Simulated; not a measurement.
# S2K3CO8, a composed functional: a self-consistent calculation at fixed positions

Program: an electronic-structure code (development build), plane waves with its own PAW datasets. The cell is a known structure type with other elements put in, then strained and with its atoms displaced. It was generated, and needn't be a real material.

## Input

Lengths are in Å, energies in eV and positions fractional. Keys for the starting density, mixing and convergence are left out.

```yaml
crystal:
  lattice:
    - [5.683946, 0.005923, 0.003065]
    - [-2.836843, 4.895265, -0.03513]
    - [0.003919, -0.049607, 7.256491]
  atoms:
    - { symbol: S, position: [0.333673, 0.669852, 0.258628] }
    - { symbol: S, position: [0.664446, 0.339876, 0.728549] }
    - { symbol: K, position: [0.338152, 0.656983, 0.83073] }
    - { symbol: K, position: [0.676076, 0.350338, 0.179845] }
    - { symbol: K, position: [0.01231, 0.005896, 0.514461] }
    - { symbol: C, position: [0.992047, 0.004682, 0.99988] }
    - { symbol: O, position: [0.337256, 0.667463, 0.486995] }
    - { symbol: O, position: [0.677511, 0.328226, 0.509763] }
    - { symbol: O, position: [0.184071, 0.378419, 0.189506] }
    - { symbol: O, position: [0.625922, 0.813933, 0.187696] }
    - { symbol: O, position: [0.16509, 0.816042, 0.203589] }
    - { symbol: O, position: [0.373329, 0.180804, 0.806807] }
    - { symbol: O, position: [0.813726, 0.632458, 0.807343] }
    - { symbol: O, position: [0.813602, 0.190302, 0.806069] }
kpoints:
  mp_grid: { grid: [4, 4, 3], shift: [0.0, 0.0, 0.0] }
magnetization:
  spin_polarized: false
scf:
  occupations: { method: tetrahedron }
  lower_state_search: "off"
hamiltonian:
  pseudopotentials: { kind: paw }
  xc: { exchange: { b88: 0.15, rpw86: 0.85 }, correlation: pbe }
basis:
  ecutwfc: 420
```

## Result

- Free energy: -11317.2607 eV per cell, -808.3758 eV per atom (its zero depends on the PAW datasets)
- Valence electrons: 91
- k-points at the start of the run: 26
- Spin: not polarised

Electrons near each atom are the smooth valence density's integral over a sphere (radii in Å: S 1.32, K 1.40, C 1.06, O 0.95). The spheres may overlap, only waves up to 11 Å⁻¹ are summed, and the values aren't ionic charges.

| Atom | Electrons |
|---|---|
| S 1 | 8.54 |
| S 2 | 8.65 |
| K 3 | 7.89 |
| K 4 | 7.90 |
| K 5 | 7.82 |
| C 6 | 2.82 |
| O 7 | 5.67 |
| O 8 | 5.75 |
| O 9 | 5.86 |
| O 10 | 5.82 |
| O 11 | 5.73 |
| O 12 | 5.81 |
| O 13 | 5.82 |
| O 14 | 5.78 |

Long-wave Fourier components of the smooth valence density, as its integral over the cell times exp(-iG·r), in electrons:

| h k l | d, Å | Re | Im |
|---|---|---|---|
| 0 0 1 | 7.256 | 2.35 | 0.35 |
| 1 0 0 | 4.921 | -4.55 | 0.46 |
| 1 -1 0 | 4.912 | -4.79 | -0.19 |
| 0 1 0 | 4.898 | -6.27 | 0.13 |
| 0 1 -1 | 4.086 | -9.56 | -0.29 |
| 1 0 -1 | 4.084 | 6.49 | 0.78 |
| 1 -1 1 | 4.082 | 7.20 | 1.90 |
| 1 0 1 | 4.061 | -8.12 | -0.04 |
| 1 -1 -1 | 4.053 | -6.43 | 0.26 |
| 0 1 1 | 4.034 | 6.77 | 1.67 |
| 0 0 2 | 3.628 | -17.0 | -0.75 |
| 0 1 -2 | 2.935 | 9.50 | 0.19 |
| 1 -1 2 | 2.929 | 4.40 | 0.14 |
| 1 0 -2 | 2.928 | 3.38 | 0.92 |

This state isn't known to be the ground state.
